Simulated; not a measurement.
# SnFeF6, PBE: a self-consistent calculation at fixed positions

Program: an electronic-structure code (development build), plane waves with its own PAW datasets. The cell is a slab in vacuum. It was generated, and needn't be a real material.

## Input

Lengths are in Å, energies in eV and positions fractional. Keys for the starting density, mixing and convergence are left out.

```yaml
crystal:
  lattice:
    - [5.735408, 0.0, 0.0]
    - [-2.676618, 4.884938, 0.0]
    - [0.0, 0.0, 20.50196365]
  atoms:
    - { symbol: Sn, position: [0.135215, 0.902219, 0.45596663] }
    - { symbol: Fe, position: [0.85862, 0.293496, 0.56341942] }
    - { symbol: F, position: [0.122519, 0.033214, 0.54656138] }
    - { symbol: F, position: [0.560875, 0.169583, 0.46304814] }
    - { symbol: F, position: [0.071035, 0.219737, 0.41459443] }
    - { symbol: F, position: [0.589295, 0.503907, 0.58540557] }
    - { symbol: F, position: [0.699448, 0.672712, 0.45255868] }
    - { symbol: F, position: [0.222559, 0.607774, 0.49827984] }
kpoints:
  mp_grid: { grid: [4, 4, 1], shift: [0.5, 0.0, 0.0] }
magnetization:
  spin_polarized: true
scf:
  occupations: { method: fermi_dirac }
hamiltonian:
  pseudopotentials: { kind: paw }
  xc: pbe
efield:
  axis: 3
  dipole_correction: true
basis:
  ecutwfc: 420
```

## Result

- Free energy: -15349.4023 eV per cell, -1918.6753 eV per atom (its zero depends on the PAW datasets)
- Energy extrapolated to zero smearing: -15349.3698 eV per cell
- Valence electrons: 72
- k-points at the start of the run: 8
- Spin: collinear
- Total spin moment of the cell: about 4.0 μB

Electrons near each atom are the smooth valence density's integral over a sphere (radii in Å: Sn 1.40, Fe 1.40, F 0.96). The spheres may overlap, only waves up to 11 Å⁻¹ are summed, and the values aren't ionic charges. The spin moments are the program's own, from other spheres that don't overlap.

| Atom | Electrons | Spin moment, μB |
|---|---|---|
| Sn 1 | 12.05 | 0.00 |
| Fe 2 | 14.36 | 3.53 |
| F 3 | 6.67 | 0.01 |
| F 4 | 6.59 | 0.02 |
| F 5 | 6.58 | 0.00 |
| F 6 | 6.53 | 0.15 |
| F 7 | 6.55 | 0.00 |
| F 8 | 6.60 | 0.03 |

Long-wave Fourier components of the smooth valence density, as its integral over the cell times exp(-iG·r), in electrons:

| h k l | d, Å | Re | Im |
|---|---|---|---|
| 0 0 1 | 20.502 | -66.9 | 0.62 |
| 0 0 2 | 10.251 | 52.9 | -0.74 |
| 0 0 3 | 6.834 | -33.4 | 0.02 |
| 0 0 4 | 5.125 | 12.9 | 1.62 |
| 1 0 0 | 5.030 | 13.5 | 0.94 |
| 1 0 1 | 4.885 | -18.2 | -1.36 |
| 1 0 -1 | 4.885 | -6.74 | 0.99 |
| 0 1 0 | 4.885 | 1.07 | -10.3 |
| 1 -1 0 | 4.861 | 0.58 | -7.72 |
| 0 1 1 | 4.752 | 2.45 | 2.96 |
| 0 1 -1 | 4.752 | -5.50 | 14.3 |
| 1 -1 1 | 4.730 | -0.29 | 4.38 |
| 1 -1 -1 | 4.730 | 0.85 | 10.8 |
| 1 0 2 | 4.516 | 19.5 | -0.66 |

This state isn't known to be the ground state.
